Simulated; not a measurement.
# BiH, r2SCAN: a self-consistent calculation at fixed positions

Program: an electronic-structure code (development build), plane waves with its own PAW datasets. The cell is a known structure type with other elements put in, then strained and with its atoms displaced. It was generated, and needn't be a real material.

## Input

Lengths are in Å, energies in eV and positions fractional. Keys for the starting density, mixing and convergence are left out.

```yaml
crystal:
  lattice:
    - [-0.081165, 2.638696, 2.773362]
    - [2.724233, -0.065837, 2.758033]
    - [2.633652, 2.532786, 0.024745]
  atoms:
    - { symbol: Bi, position: [0.957468, 0.992211, 0.043048] }
    - { symbol: H, position: [0.459212, 0.478472, 0.507958] }
kpoints:
  mp_grid: { grid: [6, 6, 6], shift: [0.0, 0.0, 0.0] }
magnetization:
  spin_polarized: false
scf:
  occupations: { method: gaussian, width: 0.0337 }
  lower_state_search: "off"
hamiltonian:
  pseudopotentials: { kind: paw }
  xc: r2scan
basis:
  ecutwfc: 500
```

## Result

- Free energy: -12425.3158 eV per cell, -6212.6579 eV per atom (its zero depends on the PAW datasets)
- Energy extrapolated to zero smearing: -12425.3155 eV per cell
- Valence electrons: 16
- k-points at the start of the run: 112
- Spin: not polarised

Electrons near each atom are the smooth valence density's integral over a sphere (radii in Å: Bi 1.40, H 0.66). The spheres may overlap, only waves up to 11 Å⁻¹ are summed, and the values aren't ionic charges.

| Atom | Electrons |
|---|---|
| Bi 1 | 12.62 |
| H 2 | 0.52 |

Long-wave Fourier components of the smooth valence density, as its integral over the cell times exp(-iG·r), in electrons:

| h k l | d, Å | Re | Im |
|---|---|---|---|
| 1 0 0 | 3.192 | 7.37 | 2.03 |
| 0 1 0 | 3.167 | 7.58 | 0.31 |
| 1 1 1 | 3.062 | 7.34 | 0.13 |
| 0 0 1 | 3.024 | 6.93 | -2.08 |
| 1 1 0 | 2.753 | 7.33 | 2.45 |
| 0 1 1 | 2.715 | 7.42 | -1.47 |
| 1 0 1 | 2.614 | 7.24 | 0.11 |
| 1 -1 0 | 1.947 | 4.43 | 0.95 |
| 1 2 1 | 1.937 | 4.44 | 0.57 |
| 1 0 -1 | 1.929 | 3.87 | 2.20 |
| 2 1 1 | 1.910 | 4.13 | 1.45 |
| 0 1 -1 | 1.882 | 4.05 | 1.29 |
| 1 1 2 | 1.825 | 3.88 | -0.72 |
| 2 1 0 | 1.665 | 2.29 | 1.49 |

This state isn't known to be the ground state.
